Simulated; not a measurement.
# B2Ca2, r2SCAN: a self-consistent calculation at fixed positions

Program: an electronic-structure code (development build), plane waves with its own PAW datasets. The cell is a known structure type with other elements put in, at an estimated volume. It was generated, and needn't be a real material.

## Input

Lengths are in Å, energies in eV and positions fractional. Keys for the starting density, mixing and convergence are left out.

```yaml
crystal:
  lattice:
    - [-3.641056, 0.0, 0.0]
    - [0.0, -4.274283, 0.0]
    - [0.0, 2.137141, 5.02624]
  atoms:
    - { symbol: B, position: [0.75, 0.07, 0.14] }
    - { symbol: B, position: [0.25, 0.93, 0.86] }
    - { symbol: Ca, position: [0.75, 0.36, 0.72] }
    - { symbol: Ca, position: [0.25, 0.64, 0.28] }
kpoints:
  mp_grid: { grid: [5, 5, 4], shift: [0.5, 0.0, 0.0] }
magnetization:
  spin_polarized: false
scf:
  occupations: { method: cold, width: 0.0628 }
  lower_state_search: "off"
hamiltonian:
  pseudopotentials: { kind: paw }
  xc: r2scan
basis:
  ecutwfc: 500
```

## Result

- Free energy: -3954.6467 eV per cell, -988.6617 eV per atom (its zero depends on the PAW datasets)
- Energy extrapolated to zero smearing: -3954.6472 eV per cell
- Valence electrons: 26
- k-points at the start of the run: 33
- Spin: not polarised

Electrons near each atom are the smooth valence density's integral over a sphere (radii in Å: B 1.15, Ca 1.40). The spheres may overlap, only waves up to 11 Å⁻¹ are summed, and the values aren't ionic charges.

| Atom | Electrons |
|---|---|
| B 1 | 2.34 |
| B 2 | 2.34 |
| Ca 3 | 8.46 |
| Ca 4 | 8.46 |

Long-wave Fourier components of the smooth valence density, as its integral over the cell times exp(-iG·r), in electrons:

| h k l | d, Å | Re | Im |
|---|---|---|---|
| 0 0 1 | 5.026 | 0.14 | 0.00 |
| 0 1 -1 | 3.933 | -5.09 | 0.00 |
| 0 1 0 | 3.933 | -5.10 | 0.00 |
| 1 0 1 | 2.949 | -8.79 | 0.00 |
| 1 0 -1 | 2.949 | 8.79 | 0.00 |
| 1 1 0 | 2.672 | 8.79 | 0.00 |
| 1 1 -1 | 2.672 | -8.79 | 0.00 |
| 1 -1 0 | 2.672 | -8.79 | 0.00 |
| 1 -1 1 | 2.672 | 8.79 | 0.00 |
| 0 1 1 | 2.637 | 9.13 | 0.00 |
| 0 1 -2 | 2.637 | 9.12 | 0.00 |
| 0 0 2 | 2.513 | -9.42 | 0.00 |
| 0 2 -1 | 2.137 | 8.73 | 0.00 |
| 1 1 1 | 2.136 | 4.69 | 0.00 |

This state isn't known to be the ground state.
